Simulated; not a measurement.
# Tl2Au6Rb4, PBE: a self-consistent calculation at fixed positions

Program: an electronic-structure code (development build), plane waves with its own PAW datasets. The cell is disordered. It was generated, and needn't be a real material.

## Input

Lengths are in Å, energies in eV and positions fractional. Keys for the starting density, mixing and convergence are left out.

```yaml
crystal:
  lattice:
    - [7.146363, 1.252687, 1.126447]
    - [0.026956, 7.388545, 0.60736]
    - [-0.382957, 0.06474, 7.058801]
  atoms:
    - { symbol: Tl, position: [0.556174, 0.702663, 0.975078] }
    - { symbol: Tl, position: [0.576624, 0.137966, 0.71379] }
    - { symbol: Au, position: [0.402808, 0.499966, 0.650655] }
    - { symbol: Au, position: [0.318555, 0.446873, 0.031707] }
    - { symbol: Au, position: [0.119369, 0.490693, 0.439991] }
    - { symbol: Au, position: [0.178617, 0.778382, 0.185383] }
    - { symbol: Au, position: [0.928387, 0.191863, 0.554677] }
    - { symbol: Au, position: [0.711534, 0.999499, 0.058945] }
    - { symbol: Rb, position: [0.903969, 0.353915, 0.05247] }
    - { symbol: Rb, position: [0.709275, 0.696599, 0.41358] }
    - { symbol: Rb, position: [0.02512, 0.780794, 0.770277] }
    - { symbol: Rb, position: [0.344586, 0.100958, 0.346864] }
kpoints:
  mp_grid: { grid: [3, 3, 3], shift: [0.0, 0.0, 0.0] }
magnetization:
  spin_polarized: false
scf:
  occupations: { method: fermi_dirac }
  lower_state_search: "off"
hamiltonian:
  pseudopotentials: { kind: paw }
  xc: pbe
basis:
  ecutwfc: 420
```

## Result

- Free energy: -114853.1837 eV per cell, -9571.0986 eV per atom (its zero depends on the PAW datasets)
- Energy extrapolated to zero smearing: -114853.1219 eV per cell
- Valence electrons: 176
- k-points at the start of the run: 14
- Spin: not polarised

Electrons near each atom are the smooth valence density's integral over a sphere (radii in Å: Tl 1.40, Au 1.40, Rb 1.40). The spheres may overlap, only waves up to 11 Å⁻¹ are summed, and the values aren't ionic charges.

| Atom | Electrons |
|---|---|
| Tl 1 | 11.31 |
| Tl 2 | 11.32 |
| Au 3 | 17.85 |
| Au 4 | 17.84 |
| Au 5 | 17.85 |
| Au 6 | 17.79 |
| Au 7 | 17.78 |
| Au 8 | 17.85 |
| Rb 9 | 7.48 |
| Rb 10 | 7.50 |
| Rb 11 | 7.51 |
| Rb 12 | 7.52 |

Long-wave Fourier components of the smooth valence density, as its integral over the cell times exp(-iG·r), in electrons:

| h k l | d, Å | Re | Im |
|---|---|---|---|
| 0 1 0 | 7.264 | -20.0 | 0.45 |
| 1 0 0 | 7.187 | -3.00 | -15.5 |
| 0 0 1 | 7.014 | 3.40 | -4.32 |
| 1 1 0 | 5.637 | 13.2 | 38.7 |
| 1 0 1 | 5.253 | -36.0 | -8.60 |
| 0 1 1 | 5.242 | 27.2 | 15.1 |
| 0 1 -1 | 4.870 | -5.09 | 25.3 |
| 1 0 -1 | 4.814 | -8.53 | 21.9 |
| 1 -1 0 | 4.706 | -7.13 | 45.8 |
| 1 1 1 | 4.690 | -2.17 | 27.0 |
| 1 1 -1 | 4.147 | 10.0 | 0.77 |
| 1 -1 1 | 3.925 | -2.06 | 18.3 |
| 1 -1 -1 | 3.891 | 7.68 | -10.4 |
| 0 2 0 | 3.632 | 11.8 | -8.20 |

This state isn't known to be the ground state.
